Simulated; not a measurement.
# Te2Ti2V2Sr2Si2, PBE: a self-consistent calculation at fixed positions

Program: an electronic-structure code (development build), plane waves with its own PAW datasets. The cell is a stack of two films. It was generated, and needn't be a real material.

## Input

Lengths are in Å, energies in eV and positions fractional. Keys for the starting density, mixing and convergence are left out.

```yaml
crystal:
  lattice:
    - [3.992447, -0.003704, -0.008699]
    - [0.008044, -8.569631, 0.028934]
    - [-0.014884, -0.022798, 6.796952]
  atoms:
    - { symbol: Te, position: [0.967058, 0.85628, 0.220854] }
    - { symbol: Te, position: [0.94137, 0.402928, 0.134459] }
    - { symbol: Ti, position: [0.550704, 0.603667, 0.231714] }
    - { symbol: Ti, position: [0.013582, 0.13622, 0.17266] }
    - { symbol: V, position: [0.907154, 0.500881, 0.499161] }
    - { symbol: V, position: [0.464203, 0.485798, 0.810131] }
    - { symbol: Sr, position: [0.448313, 0.162448, 0.512214] }
    - { symbol: Sr, position: [0.86078, 0.8301, 0.788877] }
    - { symbol: Si, position: [0.41777, 0.759491, 0.501518] }
    - { symbol: Si, position: [0.980483, 0.233453, 0.741879] }
kpoints:
  mp_grid: { grid: [5, 2, 3], shift: [0.5, 0.0, 0.0] }
magnetization:
  spin_polarized: false
scf:
  occupations: { method: fermi_dirac }
  lower_state_search: "off"
hamiltonian:
  pseudopotentials: { kind: paw }
  xc: pbe
basis:
  ecutwfc: 420
```

## Result

- Free energy: -33138.3515 eV per cell, -3313.8352 eV per atom (its zero depends on the PAW datasets)
- Energy extrapolated to zero smearing: -33138.1679 eV per cell
- Valence electrons: 110
- k-points at the start of the run: 16
- Spin: not polarised

Electrons near each atom are the smooth valence density's integral over a sphere (radii in Å: Te 1.40, Ti 1.40, V 1.40, Sr 1.40, Si 1.40). The spheres may overlap, only waves up to 11 Å⁻¹ are summed, and the values aren't ionic charges.

| Atom | Electrons |
|---|---|
| Te 1 | 14.34 |
| Te 2 | 14.51 |
| Ti 3 | 11.27 |
| Ti 4 | 11.17 |
| V 5 | 12.05 |
| V 6 | 11.75 |
| Sr 7 | 8.33 |
| Sr 8 | 8.17 |
| Si 9 | 3.43 |
| Si 10 | 3.27 |

Long-wave Fourier components of the smooth valence density, as its integral over the cell times exp(-iG·r), in electrons:

| h k l | d, Å | Re | Im |
|---|---|---|---|
| 0 1 0 | 8.569 | -19.4 | 0.67 |
| 0 0 1 | 6.797 | 1.09 | -21.8 |
| 0 1 1 | 5.343 | 2.04 | -5.00 |
| 0 1 -1 | 5.308 | -1.30 | 2.96 |
| 0 2 0 | 4.285 | 11.9 | 6.06 |
| 1 0 0 | 3.992 | 19.4 | 14.0 |
| 0 2 1 | 3.636 | -3.35 | 12.8 |
| 1 1 0 | 3.622 | 4.27 | -9.60 |
| 1 -1 0 | 3.616 | 16.6 | -3.29 |
| 0 2 -1 | 3.614 | 2.03 | 8.48 |
| 1 0 -1 | 3.449 | 2.77 | 21.3 |
| 1 0 1 | 3.436 | 12.4 | -20.1 |
| 0 0 2 | 3.398 | -20.2 | -14.9 |
| 1 -1 -1 | 3.202 | 10.1 | 11.6 |

This state isn't known to be the ground state.
